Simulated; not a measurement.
# CsP3Zn4, PBE: a self-consistent calculation at fixed positions

Program: an electronic-structure code (development build), plane waves with its own PAW datasets. The cell is strained, with displaced atoms. It was generated, and needn't be a real material.

## Input

Lengths are in Å, energies in eV and positions fractional. Keys for the starting density, mixing and convergence are left out.

```yaml
crystal:
  lattice:
    - [3.9289, 0.051511, -0.032245]
    - [0.051511, 4.063324, -0.067333]
    - [-0.081555, -0.170299, 10.017458]
  atoms:
    - { symbol: Cs, position: [0.998023, 0.00911, 0.501244] }
    - { symbol: P, position: [0.489577, 0.501203, 0.280688] }
    - { symbol: P, position: [0.501036, 0.49957, 0.726188] }
    - { symbol: P, position: [0.994114, 0.000519, 0.999445] }
    - { symbol: Zn, position: [0.987113, 0.493458, 0.156383] }
    - { symbol: Zn, position: [0.493658, 0.994602, 0.158236] }
    - { symbol: Zn, position: [0.996464, 0.494365, 0.84875] }
    - { symbol: Zn, position: [0.507507, 0.004004, 0.851159] }
kpoints:
  mp_grid: { grid: [5, 5, 2], shift: [0.5, 0.5, 0.0] }
magnetization:
  spin_polarized: false
scf:
  occupations: { method: fermi_dirac }
  lower_state_search: "off"
hamiltonian:
  pseudopotentials: { kind: paw }
  xc: pbe
basis:
  ecutwfc: 420
```

## Result

- Free energy: -21216.2095 eV per cell, -2652.0262 eV per atom (its zero depends on the PAW datasets)
- Energy extrapolated to zero smearing: -21216.2085 eV per cell
- Valence electrons: 72
- k-points at the start of the run: 26
- Spin: not polarised

Electrons near each atom are the smooth valence density's integral over a sphere (radii in Å: Cs 1.40, P 1.39, Zn 1.40). The spheres may overlap, only waves up to 11 Å⁻¹ are summed, and the values aren't ionic charges.

| Atom | Electrons |
|---|---|
| Cs 1 | 6.67 |
| P 2 | 4.67 |
| P 3 | 4.67 |
| P 4 | 4.79 |
| Zn 5 | 11.48 |
| Zn 6 | 11.43 |
| Zn 7 | 11.52 |
| Zn 8 | 11.48 |

Long-wave Fourier components of the smooth valence density, as its integral over the cell times exp(-iG·r), in electrons:

| h k l | d, Å | Re | Im |
|---|---|---|---|
| 0 0 1 | 10.012 | 21.2 | -0.48 |
| 0 0 2 | 5.006 | -11.9 | 0.89 |
| 0 1 0 | 4.061 | 1.64 | -0.93 |
| 1 0 0 | 3.928 | 1.57 | 1.05 |
| 0 1 -1 | 3.807 | -1.12 | -0.01 |
| 0 1 1 | 3.720 | -0.21 | -0.27 |
| 1 0 -1 | 3.676 | -0.33 | 0.50 |
| 1 0 1 | 3.637 | -1.10 | 0.84 |
| 0 0 3 | 3.337 | -33.6 | 2.32 |
| 0 1 -2 | 3.206 | 9.09 | 0.02 |
| 1 0 -2 | 3.114 | 9.02 | 0.24 |
| 0 1 2 | 3.103 | 9.30 | -0.05 |
| 1 0 2 | 3.067 | 8.33 | -0.42 |
| 1 1 0 | 2.860 | -25.0 | -1.46 |

This state isn't known to be the ground state.
